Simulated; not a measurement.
# Na2H6PbO6, r2SCAN: a self-consistent calculation at fixed positions

Program: an electronic-structure code (development build), plane waves with its own PAW datasets. The cell is a known structure type with other elements put in, at an estimated volume. It was generated, and needn't be a real material.

## Input

Lengths are in Å, energies in eV and positions fractional. Keys for the starting density, mixing and convergence are left out.

```yaml
crystal:
  lattice:
    - [3.056566, 1.764714, 4.859206]
    - [-3.056566, 1.764714, 4.859206]
    - [0.0, -3.529417, 4.859206]
  atoms:
    - { symbol: Na, position: [0.3322, 0.3322, 0.3322] }
    - { symbol: Na, position: [0.6678, 0.6678, 0.6678] }
    - { symbol: H, position: [0.410708, 0.174656, 0.858802] }
    - { symbol: H, position: [0.858802, 0.410708, 0.174656] }
    - { symbol: H, position: [0.174656, 0.858802, 0.410708] }
    - { symbol: H, position: [0.589292, 0.825344, 0.141198] }
    - { symbol: H, position: [0.141198, 0.589292, 0.825344] }
    - { symbol: H, position: [0.825344, 0.141198, 0.589292] }
    - { symbol: Pb, position: [0.0, 0.0, 0.0] }
    - { symbol: O, position: [0.3692, 0.0837, 0.7886] }
    - { symbol: O, position: [0.7886, 0.3692, 0.0837] }
    - { symbol: O, position: [0.0837, 0.7886, 0.3692] }
    - { symbol: O, position: [0.6308, 0.9163, 0.2114] }
    - { symbol: O, position: [0.2114, 0.6308, 0.9163] }
    - { symbol: O, position: [0.9163, 0.2114, 0.6308] }
kpoints:
  mp_grid: { grid: [4, 4, 4], shift: [0.0, 0.0, 0.0] }
magnetization:
  spin_polarized: false
scf:
  occupations: { method: fermi_dirac }
  lower_state_search: "off"
hamiltonian:
  pseudopotentials: { kind: paw }
  xc: r2scan
basis:
  ecutwfc: 500
```

## Result

- Free energy: -18407.6854 eV per cell, -1227.1790 eV per atom (its zero depends on the PAW datasets)
- Energy extrapolated to zero smearing: -18407.6854 eV per cell
- Valence electrons: 74
- k-points at the start of the run: 14
- Spin: not polarised

Electrons near each atom are the smooth valence density's integral over a sphere (radii in Å: Na 1.40, H 0.66, Pb 1.40, O 0.95). The spheres may overlap, only waves up to 11 Å⁻¹ are summed, and the values aren't ionic charges.

| Atom | Electrons |
|---|---|
| Na 1 | 8.30 |
| Na 2 | 8.30 |
| H 3 | 0.98 |
| H 4 | 0.98 |
| H 5 | 0.98 |
| H 6 | 0.98 |
| H 7 | 0.98 |
| H 8 | 0.98 |
| Pb 9 | 12.26 |
| O 10 | 5.83 |
| O 11 | 5.83 |
| O 12 | 5.83 |
| O 13 | 5.83 |
| O 14 | 5.83 |
| O 15 | 5.83 |

Long-wave Fourier components of the smooth valence density, as its integral over the cell times exp(-iG·r), in electrons:

| h k l | d, Å | Re | Im |
|---|---|---|---|
| 0 0 1 | 4.976 | 7.89 | 0.00 |
| 0 1 0 | 4.976 | 7.89 | 0.00 |
| 1 0 0 | 4.976 | 7.89 | 0.00 |
| 1 1 1 | 4.859 | 23.8 | 0.00 |
| 1 0 1 | 4.284 | 5.07 | 0.00 |
| 0 1 1 | 4.284 | 5.07 | 0.00 |
| 1 1 0 | 4.284 | 5.07 | 0.00 |
| 1 0 -1 | 3.057 | 7.08 | 0.00 |
| 1 -1 0 | 3.057 | 7.08 | 0.00 |
| 0 1 -1 | 3.057 | 7.08 | 0.00 |
| 1 1 2 | 3.002 | -1.65 | 0.00 |
| 2 1 1 | 3.002 | -1.65 | 0.00 |
| 1 2 1 | 3.002 | -1.65 | 0.00 |
| 1 -1 1 | 2.604 | -4.95 | 0.00 |

This state isn't known to be the ground state.
